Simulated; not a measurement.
# CuSmO2, PBE: a self-consistent calculation at fixed positions

Program: an electronic-structure code (development build), plane waves with its own PAW datasets. The cell is strained, with displaced atoms. It was generated, and needn't be a real material.

## Input

Lengths are in Å, energies in eV and positions fractional. Keys for the starting density, mixing and convergence are left out.

```yaml
crystal:
  lattice:
    - [1.713105, 3.087083, 0.145015]
    - [-1.760947, 3.114705, 0.037897]
    - [0.182574, -1.902989, 5.701756]
  atoms:
    - { symbol: Cu, position: [0.99481, 0.990757, 0.999678] }
    - { symbol: Sm, position: [0.530212, 0.491722, 0.49391] }
    - { symbol: O, position: [0.086567, 0.115464, 0.328654] }
    - { symbol: O, position: [0.890879, 0.869132, 0.673473] }
kpoints:
  mp_grid: { grid: [6, 6, 3], shift: [0.0, 0.5, 0.5] }
magnetization:
  spin_polarized: false
scf:
  occupations: { method: fermi_dirac }
  lower_state_search: "off"
hamiltonian:
  pseudopotentials: { kind: paw }
  xc: pbe
basis:
  ecutwfc: 420
```

## Result

- Free energy: -16003.5085 eV per cell, -4000.8771 eV per atom (its zero depends on the PAW datasets)
- Energy extrapolated to zero smearing: -16003.1838 eV per cell
- Valence electrons: 47
- k-points at the start of the run: 54
- Spin: not polarised

Electrons near each atom are the smooth valence density's integral over a sphere (radii in Å: Cu 1.40, Sm 1.40, O 0.95). The spheres may overlap, only waves up to 11 Å⁻¹ are summed, and the values aren't ionic charges.

| Atom | Electrons |
|---|---|
| Cu 1 | 18.73 |
| Sm 2 | 14.10 |
| O 3 | 5.77 |
| O 4 | 5.71 |

Long-wave Fourier components of the smooth valence density, as its integral over the cell times exp(-iG·r), in electrons:

| h k l | d, Å | Re | Im |
|---|---|---|---|
| 0 0 1 | 5.747 | -0.89 | -0.41 |
| 1 1 -1 | 3.017 | 12.9 | 3.72 |
| 1 0 0 | 3.000 | 13.3 | 2.63 |
| 0 1 0 | 2.991 | 12.2 | 0.70 |
| 1 1 0 | 2.970 | 24.5 | 0.34 |
| 0 1 -1 | 2.898 | 25.2 | 1.04 |
| 0 0 2 | 2.874 | 17.8 | 0.76 |
| 1 0 -1 | 2.768 | 22.8 | -1.28 |
| 1 0 1 | 2.563 | 13.5 | -1.10 |
| 0 1 1 | 2.462 | 12.7 | 1.11 |
| 1 1 -2 | 2.448 | 12.8 | -1.27 |
| 1 1 1 | 2.374 | -0.93 | 1.03 |
| 0 1 -2 | 2.313 | -0.92 | 0.41 |
| 1 0 -2 | 2.179 | 0.16 | 1.35 |

This state isn't known to be the ground state.
